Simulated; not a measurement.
# TaF3, LDA: a self-consistent calculation at fixed positions

Program: an electronic-structure code (development build), plane waves with its own PAW datasets. The cell is strained, with displaced atoms. It was generated, and needn't be a real material.

## Input

Lengths are in Å, energies in eV and positions fractional. Keys for the starting density, mixing and convergence are left out.

```yaml
crystal:
  lattice:
    - [3.845274, 0.043538, -0.015714]
    - [0.043538, 3.843249, -0.058018]
    - [-0.015714, -0.058018, 3.974493]
  atoms:
    - { symbol: Ta, position: [0.985618, 0.981538, 0.991591] }
    - { symbol: F, position: [0.501215, 0.949638, 0.993315] }
    - { symbol: F, position: [0.985367, 0.450076, 0.974673] }
    - { symbol: F, position: [0.999966, 0.014366, 0.486381] }
kpoints:
  mp_grid: { grid: [5, 5, 5], shift: [0.0, 0.5, 0.5] }
magnetization:
  spin_polarized: false
scf:
  occupations: { method: fermi_dirac, width: 0.0433 }
  lower_state_search: "off"
hamiltonian:
  pseudopotentials: { kind: paw }
  xc: lda
basis:
  ecutwfc: 420
```

## Result

- Free energy: -12064.3137 eV per cell, -3016.0784 eV per atom (its zero depends on the PAW datasets)
- Energy extrapolated to zero smearing: -12064.3063 eV per cell
- Valence electrons: 34
- k-points at the start of the run: 63
- Spin: not polarised

Electrons near each atom are the smooth valence density's integral over a sphere (radii in Å: Ta 1.40, F 0.96). The spheres may overlap, only waves up to 11 Å⁻¹ are summed, and the values aren't ionic charges.

| Atom | Electrons |
|---|---|
| Ta 1 | 12.45 |
| F 2 | 6.84 |
| F 3 | 6.87 |
| F 4 | 6.79 |

Long-wave Fourier components of the smooth valence density, as its integral over the cell times exp(-iG·r), in electrons:

| h k l | d, Å | Re | Im |
|---|---|---|---|
| 0 0 1 | 3.973 | 14.4 | 1.15 |
| 1 0 0 | 3.845 | 14.3 | 1.34 |
| 0 1 0 | 3.841 | 14.2 | 0.45 |
| 0 1 -1 | 2.803 | 0.84 | 1.92 |
| 1 0 -1 | 2.773 | 0.85 | 0.59 |
| 1 0 1 | 2.752 | 0.60 | 1.52 |
| 1 1 0 | 2.748 | 1.34 | -2.85 |
| 0 1 1 | 2.722 | 0.89 | 0.47 |
| 1 -1 0 | 2.687 | 1.06 | 3.07 |
| 1 1 -1 | 2.289 | -8.62 | -0.80 |
| 1 -1 1 | 2.242 | -8.61 | 0.87 |
| 1 1 1 | 2.233 | -8.04 | -2.74 |
| 1 -1 -1 | 2.210 | -8.23 | 2.85 |
| 0 0 2 | 1.986 | 15.1 | 2.61 |

This state isn't known to be the ground state.
